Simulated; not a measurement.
# NaBr6GeCs2, PBE0: a self-consistent calculation at fixed positions

Program: an electronic-structure code (development build), plane waves with its own PAW datasets. The cell is a known structure type with other elements put in, at an estimated volume. It was generated, and needn't be a real material.

## Input

Lengths are in Å, energies in eV and positions fractional. Keys for the starting density, mixing and convergence are left out.

```yaml
crystal:
  lattice:
    - [0.0, 5.552333, 5.552333]
    - [5.552333, 0.0, 5.552333]
    - [5.552333, 5.552333, 0.0]
  atoms:
    - { symbol: Na, position: [0.5, 0.5, 0.5] }
    - { symbol: Br, position: [0.7554, 0.2446, 0.2446] }
    - { symbol: Br, position: [0.2446, 0.7554, 0.2446] }
    - { symbol: Br, position: [0.2446, 0.7554, 0.7554] }
    - { symbol: Br, position: [0.7554, 0.2446, 0.7554] }
    - { symbol: Br, position: [0.2446, 0.2446, 0.7554] }
    - { symbol: Br, position: [0.7554, 0.7554, 0.2446] }
    - { symbol: Ge, position: [0.0, 0.0, 0.0] }
    - { symbol: Cs, position: [0.25, 0.25, 0.25] }
    - { symbol: Cs, position: [0.75, 0.75, 0.75] }
kpoints:
  mp_grid: { grid: [2, 2, 2], shift: [0, 0, 0] }
magnetization:
  spin_polarized: false
scf:
  occupations: { method: methfessel_paxton, width: 0.0406 }
hamiltonian:
  pseudopotentials: { kind: paw }
  xc: pbe0
basis:
  ecutwfc: 420
```

## Result

The hybrid ran on the mesh above. Its free energy and density were then corrected to a 3×3×3 mesh, by adding the change that a PBE run showed between the two meshes.

- Free energy: -33854.1626 eV per cell, -3385.4163 eV per atom (its zero depends on the PAW datasets)
- Valence electrons: 83
- k-points at the start of the run: 3
- Spin: not polarised

Electrons near each atom are the smooth valence density's integral over a sphere (radii in Å: Na 1.40, Br 1.40, Ge 1.40, Cs 1.40). The spheres may overlap, only waves up to 11 Å⁻¹ are summed, and the values aren't ionic charges.

| Atom | Electrons |
|---|---|
| Na 1 | 8.32 |
| Br 2 | 6.07 |
| Br 3 | 6.07 |
| Br 4 | 6.07 |
| Br 5 | 6.07 |
| Br 6 | 6.07 |
| Br 7 | 6.07 |
| Ge 8 | 12.40 |
| Cs 9 | 6.68 |
| Cs 10 | 6.68 |

Long-wave Fourier components of the smooth valence density, as its integral over the cell times exp(-iG·r), in electrons:

| h k l | d, Å | Re | Im |
|---|---|---|---|
| 1 1 1 | 6.411 | 5.52 | 0.00 |
| 0 0 1 | 6.411 | 5.52 | 0.00 |
| 0 1 0 | 6.411 | 5.52 | 0.00 |
| 1 0 0 | 6.411 | 5.52 | 0.00 |
| 0 1 1 | 5.552 | 18.5 | 0.00 |
| 1 0 1 | 5.552 | 18.5 | 0.00 |
| 1 1 0 | 5.552 | 18.5 | 0.00 |
| 0 1 -1 | 3.926 | 18.6 | 0.00 |
| 1 0 -1 | 3.926 | 18.6 | 0.00 |
| 1 1 2 | 3.926 | 18.6 | 0.00 |
| 1 2 1 | 3.926 | 18.6 | 0.00 |
| 1 -1 0 | 3.926 | 18.6 | 0.00 |
| 2 1 1 | 3.926 | 18.6 | 0.00 |
| 0 1 2 | 3.348 | 2.89 | 0.00 |

This state isn't known to be the ground state.
